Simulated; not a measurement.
# Bi2P6Al2, PBE: a self-consistent calculation at fixed positions

Program: an electronic-structure code (development build), plane waves with its own PAW datasets. The cell is a known structure type with other elements put in, at an estimated volume. It was generated, and needn't be a real material.

## Input

Lengths are in Å, energies in eV and positions fractional. Keys for the starting density, mixing and convergence are left out.

```yaml
crystal:
  lattice:
    - [3.06455, 5.307951, 0.0]
    - [-3.06455, 5.307951, 0.0]
    - [0.0, -3.538634, 5.090367]
  atoms:
    - { symbol: Bi, position: [0.0, 0.0, 0.0] }
    - { symbol: Bi, position: [0.5, 0.5, 0.5] }
    - { symbol: P, position: [0.4907, 0.4354, 0.8743] }
    - { symbol: P, position: [0.9482, 0.4907, 0.8743] }
    - { symbol: P, position: [0.4354, 0.9482, 0.8743] }
    - { symbol: P, position: [0.4482, 0.9354, 0.3743] }
    - { symbol: P, position: [0.9354, 0.9907, 0.3743] }
    - { symbol: P, position: [0.9907, 0.4482, 0.3743] }
    - { symbol: Al, position: [0.2222, 0.2222, 0.6666] }
    - { symbol: Al, position: [0.7222, 0.7222, 0.1666] }
kpoints:
  mp_grid: { grid: [4, 4, 4], shift: [0.0, 0.0, 0.0] }
magnetization:
  spin_polarized: false
scf:
  occupations: { method: fermi_dirac }
  lower_state_search: "off"
hamiltonian:
  pseudopotentials: { kind: paw }
  xc: pbe
basis:
  ecutwfc: 420
```

## Result

- Free energy: -30393.4913 eV per cell, -3039.3491 eV per atom (its zero depends on the PAW datasets)
- Energy extrapolated to zero smearing: -30393.4024 eV per cell
- Valence electrons: 66
- k-points at the start of the run: 13
- Spin: not polarised

Electrons near each atom are the smooth valence density's integral over a sphere (radii in Å: Bi 1.40, P 1.39, Al 1.40). The spheres may overlap, only waves up to 11 Å⁻¹ are summed, and the values aren't ionic charges.

| Atom | Electrons |
|---|---|
| Bi 1 | 12.95 |
| Bi 2 | 12.95 |
| P 3 | 4.78 |
| P 4 | 4.78 |
| P 5 | 4.78 |
| P 6 | 4.78 |
| P 7 | 4.78 |
| P 8 | 4.78 |
| Al 9 | 3.68 |
| Al 10 | 3.68 |

Long-wave Fourier components of the smooth valence density, as its integral over the cell times exp(-iG·r), in electrons:

| h k l | d, Å | Re | Im |
|---|---|---|---|
| 1 1 0 | 4.358 | 13.8 | -4.71 |
| 0 1 -1 | 4.358 | 13.8 | 4.71 |
| 1 0 -1 | 4.358 | 13.8 | 4.71 |
| 0 1 1 | 3.099 | 15.1 | -2.12 |
| 1 0 1 | 3.099 | 15.1 | -2.12 |
| 1 1 -2 | 3.099 | 15.1 | 2.12 |
| 1 2 -1 | 3.064 | 13.6 | 0.00 |
| 1 -1 0 | 3.064 | 13.6 | 0.00 |
| 2 1 -1 | 3.064 | 13.6 | 0.00 |
| 1 2 0 | 2.626 | 1.27 | -1.23 |
| 1 2 -2 | 2.626 | -1.27 | -1.23 |
| 1 -1 1 | 2.626 | 1.27 | -1.23 |
| 1 -1 -1 | 2.626 | -1.27 | -1.23 |
| 2 1 0 | 2.626 | -1.27 | 1.23 |

This state isn't known to be the ground state.
